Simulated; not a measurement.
# BaGaHSn, r2SCAN: a self-consistent calculation at fixed positions

Program: an electronic-structure code (development build), plane waves with its own PAW datasets. The cell is strained, with displaced atoms. It was generated, and needn't be a real material.

## Input

Lengths are in Å, energies in eV and positions fractional. Keys for the starting density, mixing and convergence are left out.

```yaml
crystal:
  lattice:
    - [4.527924, -0.02537, 0.106391]
    - [-2.285933, 4.134471, -0.067466]
    - [0.123637, -0.019149, 5.362162]
  atoms:
    - { symbol: Ba, position: [0.003117, 0.005884, 0.97732] }
    - { symbol: Ga, position: [0.672786, 0.32371, 0.557836] }
    - { symbol: H, position: [0.648425, 0.332839, 0.846604] }
    - { symbol: Sn, position: [0.355001, 0.691542, 0.443602] }
kpoints:
  mp_grid: { grid: [5, 5, 4], shift: [0.5, 0.0, 0.5] }
magnetization:
  spin_polarized: false
scf:
  occupations: { method: gaussian, width: 0.1653 }
  lower_state_search: "off"
hamiltonian:
  pseudopotentials: { kind: paw }
  xc: r2scan
basis:
  ecutwfc: 500
```

## Result

- Free energy: -15811.5687 eV per cell, -3952.8922 eV per atom (its zero depends on the PAW datasets)
- Energy extrapolated to zero smearing: -15811.5687 eV per cell
- Valence electrons: 38
- k-points at the start of the run: 50
- Spin: not polarised

Electrons near each atom are the smooth valence density's integral over a sphere (radii in Å: Ba 1.40, Ga 1.40, H 0.66, Sn 1.40). The spheres may overlap, only waves up to 11 Å⁻¹ are summed, and the values aren't ionic charges.

| Atom | Electrons |
|---|---|
| Ba 1 | 7.34 |
| Ga 2 | 12.19 |
| H 3 | 0.72 |
| Sn 4 | 12.33 |

Long-wave Fourier components of the smooth valence density, as the integral over the cell of the density times exp(-iG·r), in electrons:

| h k l | d, Å | Re | Im |
|---|---|---|---|
| 0 0 1 | 5.358 | -14.3 | 1.71 |
| 0 1 0 | 4.122 | -3.57 | -0.68 |
| 1 -1 0 | 3.984 | -6.52 | -0.43 |
| 1 0 0 | 3.948 | -6.47 | 1.75 |
| 0 1 -1 | 3.277 | 4.13 | -0.10 |
| 1 -1 1 | 3.267 | 19.1 | -0.21 |
| 0 1 1 | 3.256 | 17.0 | -0.38 |
| 1 0 1 | 3.237 | 6.80 | -0.63 |
| 1 -1 -1 | 3.131 | 6.82 | 0.07 |
| 1 0 -1 | 3.123 | 18.0 | -1.61 |
| 0 0 2 | 2.679 | 14.2 | 0.46 |
| 1 -2 0 | 2.360 | 16.5 | 0.05 |
| 1 1 0 | 2.337 | 16.2 | -1.69 |
| 1 -1 2 | 2.270 | -10.9 | 0.69 |

This state isn't known to be the ground state.
